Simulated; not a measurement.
# Pd3BPr, PBEsol: a self-consistent calculation at fixed positions

Program: an electronic-structure code (development build), plane waves with its own PAW datasets. The cell is a known structure type with other elements put in, at an estimated volume. It was generated, and needn't be a real material.

## Input

Lengths are in Å, energies in eV and positions fractional. Keys for the starting density, mixing and convergence are left out.

```yaml
crystal:
  lattice:
    - [3.971482, 0.0, 0.0]
    - [0.0, 3.971482, 0.0]
    - [0.0, 0.0, 5.031206]
  atoms:
    - { symbol: Pd, position: [0.0, 0.5, 0.5] }
    - { symbol: Pd, position: [0.5, 0.0, 0.5] }
    - { symbol: B, position: [0.5, 0.5, 0.665] }
    - { symbol: Pr, position: [0.0, 0.0, 0.0] }
    - { symbol: Pd, position: [0.5, 0.5, 0.1076] }
kpoints:
  mp_grid: { grid: [5, 5, 4], shift: [0.0, 0.0, 0.0] }
magnetization:
  spin_polarized: false
scf:
  occupations: { method: fermi_dirac, width: 0.0117 }
  lower_state_search: "off"
hamiltonian:
  pseudopotentials: { kind: paw }
  xc: pbesol
basis:
  ecutwfc: 420
```

## Result

- Free energy: -27716.5373 eV per cell, -5543.3075 eV per atom (its zero depends on the PAW datasets)
- Energy extrapolated to zero smearing: -27716.5328 eV per cell
- Valence electrons: 70
- k-points at the start of the run: 18
- Spin: not polarised

Electrons near each atom are the smooth valence density's integral over a sphere (radii in Å: Pd 1.40, B 1.15, Pr 1.40). The spheres may overlap, only waves up to 11 Å⁻¹ are summed, and the values aren't ionic charges.

| Atom | Electrons |
|---|---|
| Pd 1 | 17.53 |
| Pd 2 | 17.53 |
| B 3 | 2.93 |
| Pr 4 | 10.48 |
| Pd 5 | 17.51 |

Long-wave Fourier components of the smooth valence density, as its integral over the cell times exp(-iG·r), in electrons:

| h k l | d, Å | Re | Im |
|---|---|---|---|
| 0 0 1 | 5.031 | -10.5 | -7.58 |
| 0 1 0 | 3.971 | -8.03 | 0.00 |
| 1 0 0 | 3.971 | -8.03 | 0.00 |
| 0 1 1 | 3.117 | -2.82 | 6.23 |
| 0 1 -1 | 3.117 | -2.82 | -6.23 |
| 1 0 1 | 3.117 | -2.82 | 6.23 |
| 1 0 -1 | 3.117 | -2.82 | -6.23 |
| 1 1 0 | 2.808 | -4.76 | 0.00 |
| 1 -1 0 | 2.808 | -4.76 | 0.00 |
| 0 0 2 | 2.516 | 25.6 | -10.5 |
| 1 1 1 | 2.452 | 30.2 | -5.24 |
| 1 1 -1 | 2.452 | 30.2 | 5.24 |
| 1 -1 1 | 2.452 | 30.2 | -5.24 |
| 1 -1 -1 | 2.452 | 30.2 | 5.24 |

This state isn't known to be the ground state.
